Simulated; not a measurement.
# NbC, PBE: a self-consistent calculation at fixed positions

Program: an electronic-structure code (development build), plane waves with its own PAW datasets. The cell is a known structure type with other elements put in, then strained and with its atoms displaced. It was generated, and needn't be a real material.

## Input

Lengths are in Å, energies in eV and positions fractional. Keys for the starting density, mixing and convergence are left out.

```yaml
crystal:
  lattice:
    - [-0.085696, 2.200544, 2.11982]
    - [2.159541, -0.045588, 2.079712]
    - [2.205354, 2.206249, -0.0914]
  atoms:
    - { symbol: Nb, position: [0.985513, 0.977926, 0.018563] }
    - { symbol: C, position: [0.493498, 0.515486, 0.523081] }
kpoints:
  mp_grid: { grid: [7, 7, 7], shift: [0.5, 0.5, 0.5] }
magnetization:
  spin_polarized: false
scf:
  occupations: { method: fermi_dirac }
  lower_state_search: "off"
hamiltonian:
  pseudopotentials: { kind: paw }
  xc: pbe
basis:
  ecutwfc: 420
```

## Result

- Free energy: -4804.0122 eV per cell, -2402.0061 eV per atom (its zero depends on the PAW datasets)
- Energy extrapolated to zero smearing: -4803.9965 eV per cell
- Valence electrons: 17
- k-points at the start of the run: 172
- Spin: not polarised

Electrons near each atom are the smooth valence density's integral over a sphere (radii in Å: Nb 1.40, C 1.06). The spheres may overlap, only waves up to 11 Å⁻¹ are summed, and the values aren't ionic charges.

| Atom | Electrons |
|---|---|
| Nb 1 | 11.92 |
| C 2 | 4.11 |

Long-wave Fourier components of the smooth valence density, as its integral over the cell times exp(-iG·r), in electrons:

| h k l | d, Å | Re | Im |
|---|---|---|---|
| 0 0 1 | 2.594 | 3.62 | -0.37 |
| 1 0 0 | 2.583 | 3.60 | 0.43 |
| 0 1 0 | 2.520 | 3.46 | 0.96 |
| 1 1 1 | 2.451 | 3.37 | 0.98 |
| 1 0 1 | 2.225 | 6.07 | -0.28 |
| 0 1 1 | 2.222 | 6.01 | -0.29 |
| 1 1 0 | 2.142 | 5.51 | 0.85 |
| 1 0 -1 | 1.591 | 2.65 | 0.54 |
| 1 -1 0 | 1.587 | 2.72 | -0.01 |
| 0 1 -1 | 1.562 | 2.50 | 0.52 |
| 1 1 2 | 1.558 | 2.54 | -0.21 |
| 2 1 1 | 1.525 | 2.33 | 0.28 |
| 1 2 1 | 1.498 | 2.15 | 0.27 |
| 1 -1 -1 | 1.363 | 1.02 | 0.02 |

This state isn't known to be the ground state.
